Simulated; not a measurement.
# NbPd3, a composed functional: a self-consistent calculation at fixed positions

Program: an electronic-structure code (development build), plane waves with its own PAW datasets. The cell matches entry 1538101 of the Crystallography Open Database, at 1.016 times its volume per atom.

## Input

Lengths are in Å, energies in eV and positions fractional. Keys for the starting density, mixing and convergence are left out.

```yaml
crystal:
  lattice:
    - [-1.95767654, 1.95767654, 3.97717444]
    - [1.95767654, -1.95767654, 3.97717444]
    - [1.95767654, 1.95767654, -3.97717444]
  atoms:
    - { symbol: Nb, position: [0.0, 0.0, 0.0] }
    - { symbol: Pd, position: [0.75, 0.25, 0.5] }
    - { symbol: Pd, position: [0.25, 0.75, 0.5] }
    - { symbol: Pd, position: [0.5, 0.5, 0.0] }
kpoints:
  mp_grid: { grid: [5, 5, 6], shift: [0.5, 0.5, 0.0] }
magnetization:
  spin_polarized: false
scf:
  occupations: { method: fermi_dirac }
  lower_state_search: "off"
hamiltonian:
  pseudopotentials: { kind: paw }
  xc: { exchange: { rpw86: 0.82, slater: 0.18 }, correlation: lda }
basis:
  ecutwfc: 420
```

## Result

- Free energy: -25690.8965 eV per cell, -6422.7241 eV per atom (its zero depends on the PAW datasets)
- Energy extrapolated to zero smearing: -25690.8600 eV per cell
- Valence electrons: 67
- k-points at the start of the run: 48
- Spin: not polarised

Electrons near each atom are the smooth valence density's integral over a sphere (radii in Å: Nb 1.40, Pd 1.40). The spheres may overlap, only waves up to 11 Å⁻¹ are summed, and the values aren't ionic charges.

| Atom | Electrons |
|---|---|
| Nb 1 | 11.31 |
| Pd 2 | 17.53 |
| Pd 3 | 17.53 |
| Pd 4 | 17.55 |

Long-wave Fourier components of the smooth valence density, as its integral over the cell times exp(-iG·r), in electrons:

| h k l | d, Å | Re | Im |
|---|---|---|---|
| 1 1 -1 | 3.977 | -5.25 | 0.00 |
| 0 1 0 | 3.513 | -5.15 | 0.00 |
| 0 1 -1 | 3.513 | -5.15 | 0.00 |
| 1 0 0 | 3.513 | -5.15 | 0.00 |
| 1 0 -1 | 3.513 | -5.15 | 0.00 |
| 0 0 1 | 2.769 | -4.76 | 0.00 |
| 1 -1 0 | 2.769 | -4.76 | 0.00 |
| 0 2 -1 | 2.272 | 31.1 | 0.00 |
| 1 1 0 | 2.272 | 31.1 | 0.00 |
| 1 1 -2 | 2.272 | 31.1 | 0.00 |
| 2 0 -1 | 2.272 | 31.1 | 0.00 |
| 1 2 -2 | 2.195 | -4.08 | 0.00 |
| 1 2 -1 | 2.195 | -4.08 | 0.00 |
| 2 1 -2 | 2.195 | -4.08 | 0.00 |

This state isn't known to be the ground state.
